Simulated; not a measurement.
# Na2O2Pt, a composed functional: a self-consistent calculation at fixed positions

Program: an electronic-structure code (development build), plane waves with its own PAW datasets. The cell matches entry 1539405 of the Crystallography Open Database, at 1.048 times its volume per atom.

## Input

Lengths are in Å, energies in eV and positions fractional. Keys for the starting density, mixing and convergence are left out.

```yaml
crystal:
  lattice:
    - [0.0, 3.167959, 0.0]
    - [4.65697, 0.0, 0.0]
    - [2.328485, 1.583979, -4.869251]
  atoms:
    - { symbol: Na, position: [0.32, 0.32, 0.36] }
    - { symbol: Na, position: [0.68, 0.68, 0.64] }
    - { symbol: O, position: [0.36, 0.86, 0.28] }
    - { symbol: O, position: [0.64, 0.14, 0.72] }
    - { symbol: Pt, position: [0.0, 0.0, 0.0] }
kpoints:
  mp_grid: { grid: [6, 4, 4], shift: [0.0, 0.0, 0.5] }
magnetization:
  spin_polarized: false
scf:
  occupations: { method: fermi_dirac }
  lower_state_search: "off"
hamiltonian:
  pseudopotentials: { kind: paw }
  xc: { exchange: rpbe, correlation: vwn5 }
basis:
  ecutwfc: 420
```

## Result

- Free energy: -16786.0222 eV per cell, -3357.2044 eV per atom (its zero depends on the PAW datasets)
- Energy extrapolated to zero smearing: -16786.0221 eV per cell
- Valence electrons: 48
- k-points at the start of the run: 32
- Spin: not polarised

Electrons near each atom are the smooth valence density's integral over a sphere (radii in Å: Na 1.40, O 0.95, Pt 1.40). The spheres may overlap, only waves up to 11 Å⁻¹ are summed, and the values aren't ionic charges.

| Atom | Electrons |
|---|---|
| Na 1 | 8.40 |
| Na 2 | 8.40 |
| O 3 | 5.69 |
| O 4 | 5.69 |
| Pt 5 | 17.10 |

Long-wave Fourier components of the smooth valence density, as its integral over the cell times exp(-iG·r), in electrons:

| h k l | d, Å | Re | Im |
|---|---|---|---|
| 0 0 1 | 4.869 | 2.63 | 0.00 |
| 0 1 0 | 4.201 | 14.0 | 0.00 |
| 0 1 1 | 4.201 | 14.0 | 0.00 |
| 1 0 0 | 3.013 | -0.48 | 0.00 |
| 1 0 1 | 3.013 | -0.48 | 0.00 |
| 0 1 2 | 2.663 | 14.5 | 0.00 |
| 0 1 -1 | 2.663 | 14.5 | 0.00 |
| 1 1 1 | 2.619 | 13.9 | 0.00 |
| 1 -1 0 | 2.619 | 13.9 | 0.00 |
| 0 0 2 | 2.435 | -0.60 | 0.00 |
| 0 2 1 | 2.329 | 26.7 | 0.00 |
| 1 1 0 | 2.307 | 2.03 | 0.00 |
| 1 1 2 | 2.307 | 2.03 | 0.00 |
| 1 -1 1 | 2.307 | 2.03 | 0.00 |

This state isn't known to be the ground state.
